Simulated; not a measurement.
# CrB4, PBE0: a self-consistent calculation at fixed positions

Program: an electronic-structure code (development build), plane waves with its own PAW datasets. The cell is strained, with displaced atoms. It was generated, and needn't be a real material.

## Input

Lengths are in Å, energies in eV and positions fractional. Keys for the starting density, mixing and convergence are left out.

```yaml
crystal:
  lattice:
    - [0.006439, 0.011283, 2.87043]
    - [2.395556, -2.747559, 1.429762]
    - [2.385662, 2.744566, -1.419104]
  atoms:
    - { symbol: Cr, position: [0.001338, 0.999245, 0.994484] }
    - { symbol: B, position: [0.344945, 0.833126, 0.526915] }
    - { symbol: B, position: [0.649868, 0.179813, 0.485777] }
    - { symbol: B, position: [0.663737, 0.521089, 0.826605] }
    - { symbol: B, position: [0.350091, 0.473513, 0.166861] }
kpoints:
  mp_grid: { grid: [5, 3, 3], shift: [0, 0, 0] }
magnetization:
  spin_polarized: false
scf:
  occupations: { method: cold, width: 0.2178 }
hamiltonian:
  pseudopotentials: { kind: paw }
  xc: pbe0
basis:
  ecutwfc: 420
```

## Result

The hybrid ran on the mesh above. Its free energy and density were then corrected to a 7×5×5 mesh, by adding the change that a PBE run showed between the two meshes.

- Free energy: -4001.1972 eV per cell, -800.2394 eV per atom (its zero depends on the PAW datasets)
- Valence electrons: 26
- k-points at the start of the run: 23
- Spin: not polarised

Electrons near each atom are the smooth valence density's integral over a sphere (radii in Å: Cr 1.40, B 1.15). The spheres may overlap, only waves up to 11 Å⁻¹ are summed, and the values aren't ionic charges.

| Atom | Electrons |
|---|---|
| Cr 1 | 14.53 |
| B 2 | 3.38 |
| B 3 | 3.45 |
| B 4 | 3.48 |
| B 5 | 3.38 |

Long-wave Fourier components of the smooth valence density, as its integral over the cell times exp(-iG·r), in electrons:

| h k l | d, Å | Re | Im |
|---|---|---|---|
| 0 1 0 | 3.612 | 8.66 | -0.08 |
| 0 0 1 | 3.607 | 8.71 | 0.56 |
| 0 1 -1 | 2.752 | 7.14 | -0.26 |
| 1 0 0 | 2.553 | 6.01 | -0.02 |
| 1 1 -1 | 2.537 | 5.92 | -0.30 |
| 1 1 0 | 2.466 | 9.86 | -0.08 |
| 1 0 -1 | 2.456 | 9.91 | -0.36 |
| 0 1 1 | 2.391 | 5.75 | 0.36 |
| 1 0 1 | 1.842 | 5.62 | 0.14 |
| 1 -1 0 | 1.839 | 5.61 | -0.16 |
| 1 2 -1 | 1.831 | 5.60 | -0.18 |
| 1 1 -2 | 1.826 | 5.53 | -0.33 |
| 0 2 0 | 1.806 | 5.79 | 0.12 |
| 0 0 2 | 1.804 | 5.78 | 0.31 |

This state isn't known to be the ground state.
